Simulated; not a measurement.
# I4Ca2Co2Cl2, a composed functional: a self-consistent calculation at fixed positions

Program: an electronic-structure code (development build), plane waves with its own PAW datasets. The cell is a known structure type with other elements put in, at an estimated volume. It was generated, and needn't be a real material.

## Input

Lengths are in Å, energies in eV and positions fractional. Keys for the starting density, mixing and convergence are left out.

```yaml
crystal:
  lattice:
    - [0.0, 4.75493276, 0.0]
    - [6.21010721, -2.37746689, 0.0]
    - [2.5317535, 0.0, -10.52124581]
  atoms:
    - { symbol: I, position: [0.6815, 0.363, 0.9461] }
    - { symbol: I, position: [0.3185, 0.637, 0.0539] }
    - { symbol: Ca, position: [0.6079, 0.2158, 0.7065] }
    - { symbol: Ca, position: [0.3921, 0.7842, 0.2935] }
    - { symbol: Co, position: [0.1372, 0.2744, 0.9999] }
    - { symbol: Co, position: [0.8628, 0.7256, 0.0001] }
    - { symbol: Cl, position: [0.3354, 0.6708, 0.6245] }
    - { symbol: Cl, position: [0.6646, 0.3292, 0.3755] }
    - { symbol: I, position: [0.0253, 0.0506, 0.8367] }
    - { symbol: I, position: [0.9747, 0.9494, 0.1633] }
kpoints:
  mp_grid: { grid: [4, 3, 2], shift: [0.0, 0.0, 0.5] }
magnetization:
  spin_polarized: false
scf:
  occupations: { method: cold, width: 0.1089 }
  lower_state_search: "off"
hamiltonian:
  pseudopotentials: { kind: paw }
  xc: { exchange: pbe, correlation: lda }
basis:
  ecutwfc: 420
```

## Result

- Free energy: -46480.9801 eV per cell, -4648.0980 eV per atom (its zero depends on the PAW datasets)
- Energy extrapolated to zero smearing: -46480.9779 eV per cell
- Valence electrons: 136
- k-points at the start of the run: 12
- Spin: not polarised

Electrons near each atom are the smooth valence density's integral over a sphere (radii in Å: I 1.40, Ca 1.40, Co 1.39, Cl 1.28). The spheres may overlap, only waves up to 11 Å⁻¹ are summed, and the values aren't ionic charges.

| Atom | Electrons |
|---|---|
| I 1 | 15.38 |
| I 2 | 15.38 |
| Ca 3 | 8.42 |
| Ca 4 | 8.42 |
| Co 5 | 17.18 |
| Co 6 | 17.18 |
| Cl 7 | 6.16 |
| Cl 8 | 6.16 |
| I 9 | 15.42 |
| I 10 | 15.42 |

Long-wave Fourier components of the smooth valence density, as its integral over the cell times exp(-iG·r), in electrons:

| h k l | d, Å | Re | Im |
|---|---|---|---|
| 0 0 1 | 10.521 | 65.8 | 0.00 |
| 0 1 0 | 6.038 | 1.60 | 0.00 |
| 0 1 1 | 5.862 | 17.6 | 0.00 |
| 0 0 2 | 5.261 | 26.2 | 0.00 |
| 0 1 -1 | 4.777 | -26.1 | 0.00 |
| 0 1 2 | 4.525 | -10.0 | 0.00 |
| 1 -1 0 | 4.424 | 17.6 | 0.00 |
| 1 0 0 | 4.424 | 17.6 | 0.00 |
| 1 0 1 | 4.209 | 22.0 | 0.00 |
| 1 -1 -1 | 4.209 | 22.0 | 0.00 |
| 1 0 -1 | 3.959 | 34.1 | 0.00 |
| 1 -1 1 | 3.959 | 34.1 | 0.00 |
| 0 1 -2 | 3.574 | -47.5 | 0.00 |
| 1 0 2 | 3.539 | -5.23 | 0.00 |

This state isn't known to be the ground state.
